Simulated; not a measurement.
# Sr3Cd3, PBE: a self-consistent calculation at fixed positions

Program: an electronic-structure code (development build), plane waves with its own PAW datasets. The cell is a slab in vacuum. It was generated, and needn't be a real material.

## Input

Lengths are in Å, energies in eV and positions fractional. Keys for the starting density, mixing and convergence are left out.

```yaml
crystal:
  lattice:
    - [3.737599, 0.0, 0.0]
    - [0.084376, 3.891467, 0.0]
    - [0.0, 0.0, 21.618787]
  atoms:
    - { symbol: Sr, position: [0.464367, 0.467261, 0.129816] }
    - { symbol: Sr, position: [0.443122, 0.464757, 0.295755] }
    - { symbol: Sr, position: [0.428395, 0.426197, 0.482452] }
    - { symbol: Cd, position: [0.950864, 0.028313, 0.037671] }
    - { symbol: Cd, position: [0.992081, 0.99504, 0.218253] }
    - { symbol: Cd, position: [0.909159, 0.979139, 0.397433] }
kpoints:
  mp_grid: { grid: [5, 5, 1], shift: [0.0, 0.0, 0.0] }
magnetization:
  spin_polarized: false
scf:
  occupations: { method: gaussian, width: 0.0442 }
  lower_state_search: "off"
hamiltonian:
  pseudopotentials: { kind: paw }
  xc: pbe
basis:
  ecutwfc: 420
```

## Result

- Free energy: -35396.0673 eV per cell, -5899.3446 eV per atom (its zero depends on the PAW datasets)
- Energy extrapolated to zero smearing: -35396.0640 eV per cell
- Valence electrons: 90
- k-points at the start of the run: 13
- Spin: not polarised

Electrons near each atom are the smooth valence density's integral over a sphere (radii in Å: Sr 1.40, Cd 1.40). The spheres may overlap, only waves up to 11 Å⁻¹ are summed, and the values aren't ionic charges.

| Atom | Electrons |
|---|---|
| Sr 1 | 8.11 |
| Sr 2 | 8.12 |
| Sr 3 | 8.05 |
| Cd 4 | 18.66 |
| Cd 5 | 18.86 |
| Cd 6 | 18.79 |

Long-wave Fourier components of the smooth valence density, as its integral over the cell times exp(-iG·r), in electrons:

| h k l | d, Å | Re | Im |
|---|---|---|---|
| 0 0 1 | 21.619 | 1.56 | -53.6 |
| 0 0 2 | 10.809 | 5.42 | 0.15 |
| 0 0 3 | 7.206 | 2.12 | -16.8 |
| 0 0 4 | 5.405 | 9.99 | 5.11 |
| 0 0 5 | 4.324 | 20.2 | -21.8 |
| 0 1 0 | 3.892 | 29.5 | -5.40 |
| 0 1 1 | 3.830 | 6.92 | -19.8 |
| 0 1 -1 | 3.830 | 9.70 | 15.6 |
| 1 0 0 | 3.737 | 26.6 | 7.92 |
| 1 0 1 | 3.682 | 13.1 | -16.1 |
| 1 0 -1 | 3.682 | 5.85 | 16.4 |
| 0 1 2 | 3.661 | 0.69 | -0.46 |
| 0 1 -2 | 3.661 | 6.37 | -6.69 |
| 0 0 6 | 3.603 | -8.19 | -24.3 |

This state isn't known to be the ground state.
